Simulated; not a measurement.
# Y2H4, PBE: a self-consistent calculation at fixed positions

Program: an electronic-structure code (development build), plane waves with its own PAW datasets. The cell is disordered. It was generated, and needn't be a real material.

## Input

Lengths are in Å, energies in eV and positions fractional. Keys for the starting density, mixing and convergence are left out.

```yaml
crystal:
  lattice:
    - [3.732629, -0.541791, 0.28311]
    - [-0.400794, 4.695509, -0.436736]
    - [-0.85151, 0.939868, 4.142032]
  atoms:
    - { symbol: "Y", position: [0.914261, 0.598705, 0.979517] }
    - { symbol: "Y", position: [0.56591, 0.008204, 0.402954] }
    - { symbol: H, position: [0.460531, 0.20881, 0.870159] }
    - { symbol: H, position: [0.175629, 0.360668, 0.413162] }
    - { symbol: H, position: [0.174777, 0.169042, 0.64587] }
    - { symbol: H, position: [0.425136, 0.937091, 0.894674] }
kpoints:
  mp_grid: { grid: [5, 4, 4], shift: [0.5, 0.5, 0.5] }
magnetization:
  spin_polarized: false
scf:
  occupations: { method: fermi_dirac }
  lower_state_search: "off"
hamiltonian:
  pseudopotentials: { kind: paw }
  xc: pbe
basis:
  ecutwfc: 420
```

## Result

- Free energy: -7759.7698 eV per cell, -1293.2950 eV per atom (its zero depends on the PAW datasets)
- Energy extrapolated to zero smearing: -7759.7169 eV per cell
- Valence electrons: 26
- k-points at the start of the run: 40
- Spin: not polarised

Electrons near each atom are the smooth valence density's integral over a sphere (radii in Å: Y 1.40, H 0.66). The spheres may overlap, only waves up to 11 Å⁻¹ are summed, and the values aren't ionic charges.

| Atom | Electrons |
|---|---|
| Y 1 | 8.91 |
| Y 2 | 8.96 |
| H 3 | 0.65 |
| H 4 | 0.61 |
| H 5 | 0.61 |
| H 6 | 0.67 |

Long-wave Fourier components of the smooth valence density, as the integral over the cell of the density times exp(-iG·r), in electrons:

| h k l | d, Å | Re | Im |
|---|---|---|---|
| 0 1 0 | 4.574 | 2.31 | 2.21 |
| 0 0 1 | 4.253 | 1.21 | -1.97 |
| 1 0 0 | 3.650 | -1.08 | 3.97 |
| 0 1 1 | 3.305 | -8.68 | 1.33 |
| 1 -1 0 | 3.210 | -7.28 | -3.37 |
| 1 0 -1 | 2.958 | 5.49 | -1.03 |
| 0 1 -1 | 2.954 | -7.53 | 6.13 |
| 1 -1 -1 | 2.832 | -1.80 | -9.07 |
| 1 0 1 | 2.613 | 6.82 | 3.36 |
| 1 1 0 | 2.594 | -9.67 | 2.03 |
| 1 -1 1 | 2.357 | 2.36 | -3.55 |
| 0 2 0 | 2.287 | 4.31 | -3.55 |
| 1 1 -1 | 2.239 | -1.91 | -1.99 |
| 1 1 1 | 2.190 | 0.43 | 0.25 |

This state isn't known to be the ground state.
